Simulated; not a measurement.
# Rh3V, r2SCAN: a self-consistent calculation at fixed positions

Program: an electronic-structure code (development build), plane waves with its own PAW datasets. The cell is a known structure type with other elements put in, at an estimated volume. It was generated, and needn't be a real material.

## Input

Lengths are in Å, energies in eV and positions fractional. Keys for the starting density, mixing and convergence are left out.

```yaml
crystal:
  lattice:
    - [3.785089, 0.0, 0.0]
    - [0.0, 3.785089, 0.0]
    - [0.0, 0.0, 3.785089]
  atoms:
    - { symbol: Rh, position: [0.0, 0.5, 0.5] }
    - { symbol: Rh, position: [0.5, 0.0, 0.5] }
    - { symbol: Rh, position: [0.5, 0.5, 0.0] }
    - { symbol: V, position: [0.0, 0.0, 0.0] }
kpoints:
  mp_grid: { grid: [5, 5, 5], shift: [0.0, 0.0, 0.0] }
magnetization:
  spin_polarized: false
scf:
  occupations: { method: fermi_dirac }
  lower_state_search: "off"
hamiltonian:
  pseudopotentials: { kind: paw }
  xc: r2scan
basis:
  ecutwfc: 500
```

## Result

- Free energy: -22164.5557 eV per cell, -5541.1389 eV per atom (its zero depends on the PAW datasets)
- Energy extrapolated to zero smearing: -22164.5046 eV per cell
- Valence electrons: 64
- k-points at the start of the run: 10
- Spin: not polarised

Electrons near each atom are the smooth valence density's integral over a sphere (radii in Å: Rh 1.40, V 1.40). The spheres may overlap, only waves up to 11 Å⁻¹ are summed, and the values aren't ionic charges.

| Atom | Electrons |
|---|---|
| Rh 1 | 16.53 |
| Rh 2 | 16.53 |
| Rh 3 | 16.53 |
| V 4 | 12.33 |

Long-wave Fourier components of the smooth valence density, as its integral over the cell times exp(-iG·r), in electrons:

| h k l | d, Å | Re | Im |
|---|---|---|---|
| 0 0 1 | 3.785 | -2.99 | 0.00 |
| 0 1 0 | 3.785 | -2.99 | 0.00 |
| 1 0 0 | 3.785 | -2.99 | 0.00 |
| 0 1 1 | 2.676 | -2.08 | 0.00 |
| 0 1 -1 | 2.676 | -2.08 | 0.00 |
| 1 0 1 | 2.676 | -2.08 | 0.00 |
| 1 0 -1 | 2.676 | -2.08 | 0.00 |
| 1 1 0 | 2.676 | -2.08 | 0.00 |
| 1 -1 0 | 2.676 | -2.08 | 0.00 |
| 1 1 1 | 2.185 | 28.8 | 0.00 |
| 1 1 -1 | 2.185 | 28.8 | 0.00 |
| 1 -1 1 | 2.185 | 28.8 | 0.00 |
| 1 -1 -1 | 2.185 | 28.8 | 0.00 |
| 0 0 2 | 1.893 | 23.4 | 0.00 |

This state isn't known to be the ground state.
